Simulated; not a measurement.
# O6W2, PBE with spin-orbit coupling: a self-consistent calculation at fixed positions

Program: an electronic-structure code (development build), plane waves with its own PAW datasets. The cell matches entry 1521534 of the Crystallography Open Database, at 1.000 times its volume per atom.

## Input

Lengths are in Å, energies in eV and positions fractional. Keys for the starting density, mixing and convergence are left out.

```yaml
crystal:
  lattice:
    - [5.558, 0.0, 0.0]
    - [0.0, 5.558, 0.0]
    - [0.0, 0.0, 3.745]
  atoms:
    - { symbol: O, position: [0.25, 0.25, 0.478] }
    - { symbol: O, position: [0.75, 0.75, 0.522] }
    - { symbol: W, position: [0.25, 0.25, 0.9271], spin: 1, spin_axis: [0.0, 0.0, 1.0] }
    - { symbol: W, position: [0.75, 0.75, 0.0729], spin: 1, spin_axis: [0.0, 0.0, 1.0] }
    - { symbol: O, position: [0.0, 0.0, 0.0] }
    - { symbol: O, position: [0.5, 0.0, 0.0] }
    - { symbol: O, position: [0.5, 0.5, 0.0] }
    - { symbol: O, position: [0.0, 0.5, 0.0] }
kpoints:
  mp_grid: { grid: [3, 3, 5], shift: [0.0, 0.0, 0.0] }
magnetization:
  noncollinear: true
  spin_orbit: true
scf:
  occupations: { method: fermi_dirac }
hamiltonian:
  pseudopotentials: { kind: paw_fr }
  xc: pbe
basis:
  ecutwfc: 420
```

## Result

- Free energy: -24224.7985 eV per cell, -3028.0998 eV per atom (its zero depends on the PAW datasets)
- Energy extrapolated to zero smearing: -24224.7892 eV per cell
- Valence electrons: 64
- k-points at the start of the run: 9
- Spin: spinor wavefunctions, with every site's spin moment under 0.01 μB

Electrons near each atom are the smooth valence density's integral over a sphere (radii in Å: O 0.95, W 1.40). The spheres may overlap, only waves up to 11 Å⁻¹ are summed, and the values aren't ionic charges.

| Atom | Electrons |
|---|---|
| O 1 | 5.93 |
| O 2 | 5.93 |
| W 3 | 13.45 |
| W 4 | 13.45 |
| O 5 | 5.70 |
| O 6 | 5.70 |
| O 7 | 5.70 |
| O 8 | 5.70 |

Long-wave Fourier components of the smooth valence density, as its integral over the cell times exp(-iG·r), in electrons:

| h k l | d, Å | Re | Im |
|---|---|---|---|
| 1 1 0 | 3.930 | -28.0 | 0.00 |
| 1 -1 0 | 3.930 | 28.0 | 0.00 |
| 0 0 1 | 3.745 | 25.7 | 0.00 |
| 0 1 1 | 3.106 | 5.31 | 0.00 |
| 0 1 -1 | 3.106 | -5.31 | 0.00 |
| 1 0 1 | 3.106 | 5.31 | 0.00 |
| 1 0 -1 | 3.106 | -5.31 | 0.00 |
| 0 2 0 | 2.779 | -4.47 | 0.00 |
| 2 0 0 | 2.779 | -4.47 | 0.00 |
| 1 1 1 | 2.711 | -3.00 | 0.00 |
| 1 1 -1 | 2.711 | -3.00 | 0.00 |
| 1 -1 1 | 2.711 | 3.00 | 0.00 |
| 1 -1 -1 | 2.711 | 3.00 | 0.00 |
| 0 2 1 | 2.232 | 12.1 | 0.00 |

This state isn't known to be the ground state.
